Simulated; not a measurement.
# O6F2Be4B2, r2SCAN: a self-consistent calculation at fixed positions

Program: an electronic-structure code (development build), plane waves with its own PAW datasets. The cell is disordered. It was generated, and needn't be a real material.

## Input

Lengths are in Å, energies in eV and positions fractional. Keys for the starting density, mixing and convergence are left out.

```yaml
crystal:
  lattice:
    - [5.931793, -0.110106, 0.119978]
    - [-0.254428, 5.025095, 0.421931]
    - [-0.921381, 0.134169, 5.356561]
  atoms:
    - { symbol: O, position: [0.666606, 0.351867, 0.364483] }
    - { symbol: O, position: [0.288096, 0.602664, 0.305991] }
    - { symbol: F, position: [0.108678, 0.936338, 0.256729] }
    - { symbol: F, position: [0.339202, 0.207286, 0.360221] }
    - { symbol: Be, position: [0.84535, 0.20569, 0.030496] }
    - { symbol: Be, position: [0.611129, 0.76782, 0.128655] }
    - { symbol: Be, position: [0.62096, 0.642615, 0.655512] }
    - { symbol: Be, position: [0.150518, 0.326816, 0.703972] }
    - { symbol: B, position: [0.287436, 0.841901, 0.77133] }
    - { symbol: B, position: [0.967543, 0.683943, 0.969654] }
    - { symbol: O, position: [0.536026, 0.183957, 0.698874] }
    - { symbol: O, position: [0.83206, 0.044791, 0.600328] }
    - { symbol: O, position: [0.454992, 0.310241, 0.027783] }
    - { symbol: O, position: [0.932126, 0.638928, 0.437009] }
kpoints:
  mp_grid: { grid: [3, 4, 4], shift: [0.5, 0.0, 0.5] }
magnetization:
  spin_polarized: false
scf:
  occupations: { method: fermi_dirac, width: 0.0241 }
  lower_state_search: "off"
hamiltonian:
  pseudopotentials: { kind: paw }
  xc: r2scan
basis:
  ecutwfc: 500
```

## Result

- Free energy: -5678.9811 eV per cell, -405.6415 eV per atom (its zero depends on the PAW datasets)
- Energy extrapolated to zero smearing: -5678.9748 eV per cell
- Valence electrons: 64
- k-points at the start of the run: 24
- Spin: not polarised

Electrons near each atom are the smooth valence density's integral over a sphere (radii in Å: O 0.95, F 0.96, Be 1.31, B 1.15). The spheres may overlap, only waves up to 11 Å⁻¹ are summed, and the values aren't ionic charges.

| Atom | Electrons |
|---|---|
| O 1 | 5.28 |
| O 2 | 5.26 |
| F 3 | 6.57 |
| F 4 | 6.55 |
| Be 5 | 1.03 |
| Be 6 | 1.09 |
| Be 7 | 1.08 |
| Be 8 | 0.97 |
| B 9 | 1.98 |
| B 10 | 2.01 |
| O 11 | 5.31 |
| O 12 | 5.30 |
| O 13 | 5.30 |
| O 14 | 5.31 |

Long-wave Fourier components of the smooth valence density, as the integral over the cell of the density times exp(-iG·r), in electrons:

| h k l | d, Å | Re | Im |
|---|---|---|---|
| 1 0 0 | 5.859 | -4.08 | -3.55 |
| 0 0 1 | 5.345 | -12.2 | -11.7 |
| 0 1 0 | 5.009 | 1.49 | -8.34 |
| 1 0 -1 | 4.265 | 6.34 | -0.88 |
| 1 -1 0 | 3.907 | 1.94 | -17.9 |
| 0 1 1 | 3.867 | 0.85 | 6.57 |
| 1 1 0 | 3.715 | 6.82 | 16.5 |
| 1 0 1 | 3.694 | -13.9 | -7.10 |
| 0 1 -1 | 3.474 | -3.47 | -4.25 |
| 1 -1 -1 | 3.463 | 10.9 | 6.88 |
| 1 1 -1 | 3.068 | 2.22 | 2.50 |
| 1 1 1 | 3.034 | -1.35 | -6.77 |
| 2 0 0 | 2.930 | 0.82 | 5.77 |
| 1 -1 1 | 2.915 | -5.69 | -3.80 |

This state isn't known to be the ground state.
